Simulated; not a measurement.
# Tm4Se8Cs2Cu2, a composed functional: a self-consistent calculation at fixed positions

Program: an electronic-structure code (development build), plane waves with its own PAW datasets. The cell is a known structure type with other elements put in, then strained and with its atoms displaced. It was generated, and needn't be a real material.

## Input

Lengths are in Å, energies in eV and positions fractional. Keys for the starting density, mixing and convergence are left out.

```yaml
crystal:
  lattice:
    - [4.109668, -0.045292, 0.033552]
    - [2.132173, -7.02328, 0.003444]
    - [-0.116275, -0.027057, -14.02547]
  atoms:
    - { symbol: Tm, position: [0.442741, 0.218049, 0.933563] }
    - { symbol: Tm, position: [0.624284, 0.755562, 0.411905] }
    - { symbol: Tm, position: [0.671851, 0.740464, 0.067012] }
    - { symbol: Tm, position: [0.403096, 0.271793, 0.572224] }
    - { symbol: Se, position: [0.027744, 0.991055, 0.986954] }
    - { symbol: Se, position: [0.001367, 0.011337, 0.502647] }
    - { symbol: Cs, position: [0.099509, 0.778511, 0.743162] }
    - { symbol: Cs, position: [0.922783, 0.184824, 0.255444] }
    - { symbol: Se, position: [0.395216, 0.138623, 0.745333] }
    - { symbol: Se, position: [0.563791, 0.874193, 0.247644] }
    - { symbol: Se, position: [0.238612, 0.483667, 0.389074] }
    - { symbol: Se, position: [0.7132, 0.55298, 0.878892] }
    - { symbol: Se, position: [0.743104, 0.507376, 0.608725] }
    - { symbol: Se, position: [0.276827, 0.465432, 0.106308] }
    - { symbol: Cu, position: [0.882002, 0.316742, 0.751705] }
    - { symbol: Cu, position: [0.159249, 0.665632, 0.237773] }
kpoints:
  mp_grid: { grid: [5, 3, 2], shift: [0.5, 0.5, 0.5] }
magnetization:
  spin_polarized: false
scf:
  occupations: { method: gaussian, width: 0.0128 }
  lower_state_search: "off"
hamiltonian:
  pseudopotentials: { kind: paw }
  xc: { exchange: { pbe: 0.74, b88: 0.26 }, correlation: pbe }
basis:
  ecutwfc: 420
```

## Result

- Free energy: -120081.6296 eV per cell, -7505.1018 eV per atom (its zero depends on the PAW datasets)
- Energy extrapolated to zero smearing: -120081.6265 eV per cell
- Valence electrons: 276
- k-points at the start of the run: 15
- Spin: not polarised

Electrons near each atom are the smooth valence density's integral over a sphere (radii in Å: Tm 1.40, Se 1.40, Cs 1.40, Cu 1.40). The spheres may overlap, only waves up to 11 Å⁻¹ are summed, and the values aren't ionic charges.

| Atom | Electrons |
|---|---|
| Tm 1 | 20.89 |
| Tm 2 | 20.97 |
| Tm 3 | 20.86 |
| Tm 4 | 21.00 |
| Se 5 | 15.17 |
| Se 6 | 15.03 |
| Cs 7 | 6.78 |
| Cs 8 | 6.76 |
| Se 9 | 15.40 |
| Se 10 | 15.37 |
| Se 11 | 15.10 |
| Se 12 | 15.03 |
| Se 13 | 15.18 |
| Se 14 | 15.12 |
| Cu 15 | 18.85 |
| Cu 16 | 18.64 |

Long-wave Fourier components of the smooth valence density, as its integral over the cell times exp(-iG·r), in electrons:

| h k l | d, Å | Re | Im |
|---|---|---|---|
| 0 0 1 | 14.024 | 1.91 | 0.50 |
| 0 0 2 | 7.012 | 10.1 | 0.74 |
| 0 1 0 | 6.999 | -20.0 | -0.06 |
| 0 1 1 | 6.273 | 74.3 | 6.82 |
| 0 1 -1 | 6.252 | -64.9 | 5.21 |
| 0 1 2 | 4.964 | 6.02 | 6.22 |
| 0 1 -2 | 4.944 | 18.8 | -11.2 |
| 0 0 3 | 4.675 | 5.04 | 1.45 |
| 1 1 0 | 3.966 | -29.7 | 4.15 |
| 1 0 0 | 3.919 | -25.4 | 3.43 |
| 0 1 3 | 3.895 | 28.0 | 8.46 |
| 0 1 -3 | 3.880 | -18.7 | -6.24 |
| 1 1 -1 | 3.831 | -28.4 | -1.93 |
| 1 1 1 | 3.802 | 21.5 | 7.36 |

This state isn't known to be the ground state.
